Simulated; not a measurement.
# S8Na4As3, PBE: a self-consistent calculation at fixed positions

Program: an electronic-structure code (development build), plane waves with its own PAW datasets. The cell is a crystal's, with a point defect. It was generated, and needn't be a real material.

## Input

Lengths are in Å, energies in eV and positions fractional. Keys for the starting density, mixing and convergence are left out.

```yaml
crystal:
  lattice:
    - [4.182658, -0.017303, 4.17964]
    - [-0.026006, 11.521576, -0.021143]
    - [-3.7795, 0.00083, 4.201777]
  atoms:
    - { symbol: S, position: [0.571378, 0.129312, 0.23556] }
    - { symbol: S, position: [0.418813, 0.618279, 0.260393] }
    - { symbol: S, position: [0.419911, 0.869647, 0.76541] }
    - { symbol: S, position: [0.587552, 0.387366, 0.711395] }
    - { symbol: Na, position: [0.513894, 0.115559, 0.742638] }
    - { symbol: Na, position: [0.497917, 0.628812, 0.748064] }
    - { symbol: Na, position: [0.491063, 0.888905, 0.257709] }
    - { symbol: Na, position: [0.498147, 0.374757, 0.223709] }
    - { symbol: S, position: [0.022362, 0.152622, 0.622862] }
    - { symbol: S, position: [0.948725, 0.651056, 0.891347] }
    - { symbol: S, position: [0.980373, 0.845934, 0.367287] }
    - { symbol: S, position: [0.047904, 0.331817, 0.107338] }
    - { symbol: As, position: [0.966586, 0.158661, 0.237305] }
    - { symbol: As, position: [0.033771, 0.625999, 0.284985] }
    - { symbol: As, position: [0.972007, 0.350787, 0.704503] }
kpoints:
  mp_grid: { grid: [3, 2, 3], shift: [0.0, 0.0, 0.0] }
magnetization:
  spin_polarized: false
scf:
  occupations: { method: fermi_dirac }
  lower_state_search: "off"
hamiltonian:
  pseudopotentials: { kind: paw }
  xc: pbe
basis:
  ecutwfc: 420
```

## Result

- Free energy: -27735.3709 eV per cell, -1849.0247 eV per atom (its zero depends on the PAW datasets)
- Energy extrapolated to zero smearing: -27735.1879 eV per cell
- Valence electrons: 129
- k-points at the start of the run: 10
- Spin: not polarised

Electrons near each atom are the smooth valence density's integral over a sphere (radii in Å: S 1.32, Na 1.40, As 1.40). The spheres may overlap, only waves up to 11 Å⁻¹ are summed, and the values aren't ionic charges.

| Atom | Electrons |
|---|---|
| S 1 | 5.26 |
| S 2 | 5.26 |
| S 3 | 4.98 |
| S 4 | 5.26 |
| Na 5 | 8.23 |
| Na 6 | 8.27 |
| Na 7 | 8.23 |
| Na 8 | 8.27 |
| S 9 | 5.36 |
| S 10 | 5.10 |
| S 11 | 4.94 |
| S 12 | 5.43 |
| As 13 | 14.20 |
| As 14 | 13.86 |
| As 15 | 13.93 |

Long-wave Fourier components of the smooth valence density, as its integral over the cell times exp(-iG·r), in electrons:

| h k l | d, Å | Re | Im |
|---|---|---|---|
| 0 1 0 | 11.521 | -10.1 | -13.6 |
| 1 0 0 | 5.905 | 7.99 | 2.30 |
| 0 2 0 | 5.761 | -14.3 | -13.1 |
| 0 0 1 | 5.644 | -4.71 | -13.3 |
| 1 -1 0 | 5.267 | -19.1 | 13.7 |
| 1 1 0 | 5.242 | 0.16 | -10.1 |
| 0 1 1 | 5.069 | 4.37 | -6.31 |
| 0 1 -1 | 5.067 | -9.33 | 5.45 |
| 1 0 1 | 4.191 | -8.58 | -11.7 |
| 1 -2 0 | 4.136 | -15.8 | 9.84 |
| 1 2 0 | 4.112 | -16.4 | -12.0 |
| 0 2 1 | 4.033 | -9.45 | 0.64 |
| 0 2 -1 | 4.030 | 8.81 | -2.45 |
| 1 0 -1 | 3.977 | -0.28 | 11.2 |

This state isn't known to be the ground state.
